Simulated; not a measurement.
# Ta4Te4Se4Si, PBE: a self-consistent calculation at fixed positions

Program: an electronic-structure code (development build), plane waves with its own PAW datasets. The cell is a known structure type with other elements put in, then strained and with its atoms displaced. It was generated, and needn't be a real material.

## Input

Lengths are in Å, energies in eV and positions fractional. Keys for the starting density, mixing and convergence are left out.

```yaml
crystal:
  lattice:
    - [-0.137235, 5.469491, 5.455293]
    - [5.485858, -0.126887, 5.444945]
    - [5.423369, 5.396654, -0.064398]
  atoms:
    - { symbol: Ta, position: [0.594288, 0.603651, 0.597803] }
    - { symbol: Ta, position: [0.201537, 0.592688, 0.604842] }
    - { symbol: Ta, position: [0.60048, 0.598084, 0.205824] }
    - { symbol: Ta, position: [0.594876, 0.201581, 0.608083] }
    - { symbol: Te, position: [0.858863, 0.87024, 0.862632] }
    - { symbol: Te, position: [0.418955, 0.860923, 0.862582] }
    - { symbol: Te, position: [0.858354, 0.859547, 0.415778] }
    - { symbol: Te, position: [0.867737, 0.409354, 0.85933] }
    - { symbol: Se, position: [0.378228, 0.361273, 0.374575] }
    - { symbol: Se, position: [0.897734, 0.37603, 0.365974] }
    - { symbol: Se, position: [0.375469, 0.363339, 0.893903] }
    - { symbol: Se, position: [0.373327, 0.897697, 0.362796] }
    - { symbol: Si, position: [0.997538, 0.999312, 0.995645] }
kpoints:
  mp_grid: { grid: [3, 3, 3], shift: [0.5, 0.0, 0.0] }
magnetization:
  spin_polarized: false
scf:
  occupations: { method: fermi_dirac }
  lower_state_search: "off"
hamiltonian:
  pseudopotentials: { kind: paw }
  xc: pbe
basis:
  ecutwfc: 420
```

## Result

- Free energy: -90167.2927 eV per cell, -6935.9456 eV per atom (its zero depends on the PAW datasets)
- Energy extrapolated to zero smearing: -90167.1452 eV per cell
- Valence electrons: 184
- k-points at the start of the run: 14
- Spin: not polarised

Electrons near each atom are the smooth valence density's integral over a sphere (radii in Å: Ta 1.40, Te 1.40, Se 1.40, Si 1.40). The spheres may overlap, only waves up to 11 Å⁻¹ are summed, and the values aren't ionic charges.

| Atom | Electrons |
|---|---|
| Ta 1 | 11.24 |
| Ta 2 | 11.16 |
| Ta 3 | 11.21 |
| Ta 4 | 11.23 |
| Te 5 | 14.22 |
| Te 6 | 14.19 |
| Te 7 | 14.18 |
| Te 8 | 14.19 |
| Se 9 | 15.22 |
| Se 10 | 15.11 |
| Se 11 | 15.21 |
| Se 12 | 15.13 |
| Si 13 | 3.22 |

Long-wave Fourier components of the smooth valence density, as its integral over the cell times exp(-iG·r), in electrons:

| h k l | d, Å | Re | Im |
|---|---|---|---|
| 1 0 0 | 6.435 | -25.3 | 11.5 |
| 0 1 0 | 6.419 | -22.5 | 9.00 |
| 0 0 1 | 6.324 | -23.2 | 11.1 |
| 1 1 1 | 6.225 | -23.0 | -9.00 |
| 0 1 1 | 5.520 | 5.58 | -0.25 |
| 1 0 1 | 5.494 | 3.76 | 0.08 |
| 1 1 0 | 5.482 | 0.12 | 0.51 |
| 1 -1 0 | 3.967 | 6.83 | 0.01 |
| 1 0 -1 | 3.917 | 6.77 | 0.03 |
| 0 1 -1 | 3.900 | 6.67 | -0.57 |
| 1 2 1 | 3.863 | 6.19 | 1.00 |
| 2 1 1 | 3.861 | 6.95 | 1.68 |
| 1 1 2 | 3.825 | 6.55 | 0.62 |
| 1 -1 -1 | 3.369 | 9.74 | 6.95 |

This state isn't known to be the ground state.
